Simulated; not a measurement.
# Pt2Ru2Cl12, r2SCAN: a self-consistent calculation at fixed positions

Program: an electronic-structure code (development build), plane waves with its own PAW datasets. The cell is a slab in vacuum. It was generated, and needn't be a real material.

## Input

Lengths are in Å, energies in eV and positions fractional. Keys for the starting density, mixing and convergence are left out.

```yaml
crystal:
  lattice:
    - [6.709491, 0.0, 0.0]
    - [2.863287, 10.405299, 0.0]
    - [0.0, 0.0, 14.652727]
  atoms:
    - { symbol: Pt, position: [0.85109, 0.680569, 0.114715] }
    - { symbol: Pt, position: [0.602309, 0.218195, 0.308042] }
    - { symbol: Ru, position: [0.43981, 0.437713, 0.033124] }
    - { symbol: Ru, position: [0.276111, 0.948714, 0.211082] }
    - { symbol: Cl, position: [0.576903, 0.869425, 0.168342] }
    - { symbol: Cl, position: [0.394849, 0.395661, 0.340317] }
    - { symbol: Cl, position: [0.617016, 0.564525, 0.13071] }
    - { symbol: Cl, position: [0.406861, 0.086581, 0.316034] }
    - { symbol: Cl, position: [0.56613, 0.250604, 0.15716] }
    - { symbol: Cl, position: [0.383296, 0.774765, 0.348986] }
    - { symbol: Cl, position: [0.114251, 0.4839, 0.098098] }
    - { symbol: Cl, position: [0.923528, 0.024413, 0.310686] }
    - { symbol: Cl, position: [0.077085, 0.802444, 0.116822] }
    - { symbol: Cl, position: [0.894975, 0.319025, 0.324387] }
    - { symbol: Cl, position: [0.163938, 0.118449, 0.094436] }
    - { symbol: Cl, position: [0.90584, 0.647653, 0.291998] }
kpoints:
  mp_grid: { grid: [3, 2, 1], shift: [0.0, 0.5, 0.0] }
magnetization:
  spin_polarized: false
scf:
  occupations: { method: fermi_dirac }
  lower_state_search: "off"
hamiltonian:
  pseudopotentials: { kind: paw }
  xc: r2scan
basis:
  ecutwfc: 500
```

## Result

- Free energy: -49856.2130 eV per cell, -3116.0133 eV per atom (its zero depends on the PAW datasets)
- Energy extrapolated to zero smearing: -49855.9022 eV per cell
- Valence electrons: 152
- k-points at the start of the run: 3
- Spin: not polarised

Electrons near each atom are the smooth valence density's integral over a sphere (radii in Å: Pt 1.40, Ru 1.40, Cl 1.28). The spheres may overlap, only waves up to 11 Å⁻¹ are summed, and the values aren't ionic charges.

| Atom | Electrons |
|---|---|
| Pt 1 | 16.94 |
| Pt 2 | 17.22 |
| Ru 3 | 14.65 |
| Ru 4 | 14.89 |
| Cl 5 | 6.41 |
| Cl 6 | 6.35 |
| Cl 7 | 6.26 |
| Cl 8 | 6.34 |
| Cl 9 | 6.22 |
| Cl 10 | 6.02 |
| Cl 11 | 6.23 |
| Cl 12 | 6.12 |
| Cl 13 | 6.26 |
| Cl 14 | 6.08 |
| Cl 15 | 6.11 |
| Cl 16 | 6.00 |

Long-wave Fourier components of the smooth valence density, as its integral over the cell times exp(-iG·r), in electrons:

| h k l | d, Å | Re | Im |
|---|---|---|---|
| 0 0 1 | 14.653 | 35.8 | -112 |
| 0 1 0 | 10.405 | -3.27 | -2.80 |
| 0 1 1 | 8.484 | -20.4 | 4.79 |
| 0 1 -1 | 8.484 | -15.6 | 25.1 |
| 0 0 2 | 7.326 | -33.1 | -24.4 |
| 1 0 0 | 6.469 | -19.6 | -0.73 |
| 1 1 0 | 6.293 | 1.30 | 11.3 |
| 0 1 2 | 5.990 | -1.05 | 14.6 |
| 0 1 -2 | 5.990 | -57.1 | -5.00 |
| 1 0 1 | 5.918 | 4.36 | 8.59 |
| 1 0 -1 | 5.918 | -1.19 | -17.1 |
| 1 1 1 | 5.782 | -3.34 | 5.72 |
| 1 1 -1 | 5.782 | -9.76 | 2.36 |
| 0 2 0 | 5.203 | -5.21 | -0.14 |

This state isn't known to be the ground state.
